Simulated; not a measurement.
# Sb2Tm2, PBE: a self-consistent calculation at fixed positions

Program: an electronic-structure code (development build), plane waves with its own PAW datasets. The cell is strained, with displaced atoms. It was generated, and needn't be a real material.

## Input

Lengths are in Å, energies in eV and positions fractional. Keys for the starting density, mixing and convergence are left out.

```yaml
crystal:
  lattice:
    - [-3.051558, 0.029831, 3.050153]
    - [3.015651, -0.050652, 3.014246]
    - [-0.080483, 6.078369, -0.020821]
  atoms:
    - { symbol: Sb, position: [0.01867, 0.993966, 0.975665], spin: 0.0 }
    - { symbol: Sb, position: [0.509868, 0.478336, 0.509227], spin: 0.0 }
    - { symbol: Tm, position: [0.991746, 0.994306, 0.491147], spin: 2.0 }
    - { symbol: Tm, position: [0.492244, 0.506935, 0.993593], spin: 2.0 }
kpoints:
  mp_grid: { grid: [4, 4, 3], shift: [0.0, 0.5, 0.0] }
magnetization:
  spin_polarized: true
scf:
  occupations: { method: cold, width: 0.0143 }
hamiltonian:
  pseudopotentials: { kind: paw }
  xc: pbe
basis:
  ecutwfc: 420
```

## Result

- Free energy: -38795.4750 eV per cell, -9698.8688 eV per atom (its zero depends on the PAW datasets)
- Energy extrapolated to zero smearing: -38795.4750 eV per cell
- Valence electrons: 76
- k-points at the start of the run: 24
- Spin: collinear
- Total spin moment of the cell: about 3.1 μB

Electrons near each atom are the smooth valence density's integral over a sphere (radii in Å: Sb 1.40, Tm 1.40). The spheres may overlap, only waves up to 11 Å⁻¹ are summed, and the values aren't ionic charges. The spin moments are the program's own, from other spheres that don't overlap.

| Atom | Electrons | Spin moment, μB |
|---|---|---|
| Sb 1 | 13.30 | 0.02 |
| Sb 2 | 13.31 | 0.02 |
| Tm 3 | 20.84 | 1.48 |
| Tm 4 | 20.84 | 1.48 |

Long-wave Fourier components of the smooth valence density, as its integral over the cell times exp(-iG·r), in electrons:

| h k l | d, Å | Re | Im |
|---|---|---|---|
| 0 0 1 | 6.077 | -0.12 | 2.43 |
| 1 0 0 | 4.314 | -0.06 | -0.57 |
| 0 1 0 | 4.263 | 0.10 | 0.36 |
| 1 0 1 | 3.541 | -13.9 | -4.23 |
| 0 1 -1 | 3.529 | -14.1 | 2.57 |
| 1 0 -1 | 3.495 | -14.3 | -2.82 |
| 0 1 1 | 3.452 | -14.0 | 1.19 |
| 0 0 2 | 3.038 | 49.0 | 4.69 |
| 1 -1 0 | 3.033 | 49.2 | -1.46 |
| 1 1 0 | 3.032 | 49.4 | 1.41 |
| 1 -1 1 | 2.743 | 0.17 | 2.97 |
| 1 1 -1 | 2.721 | -0.15 | -3.95 |
| 1 1 1 | 2.705 | 0.11 | -0.96 |
| 1 -1 -1 | 2.685 | -0.31 | 0.01 |

This state isn't known to be the ground state. An open f shell has many self-consistent states, and a run often ends in a higher one.
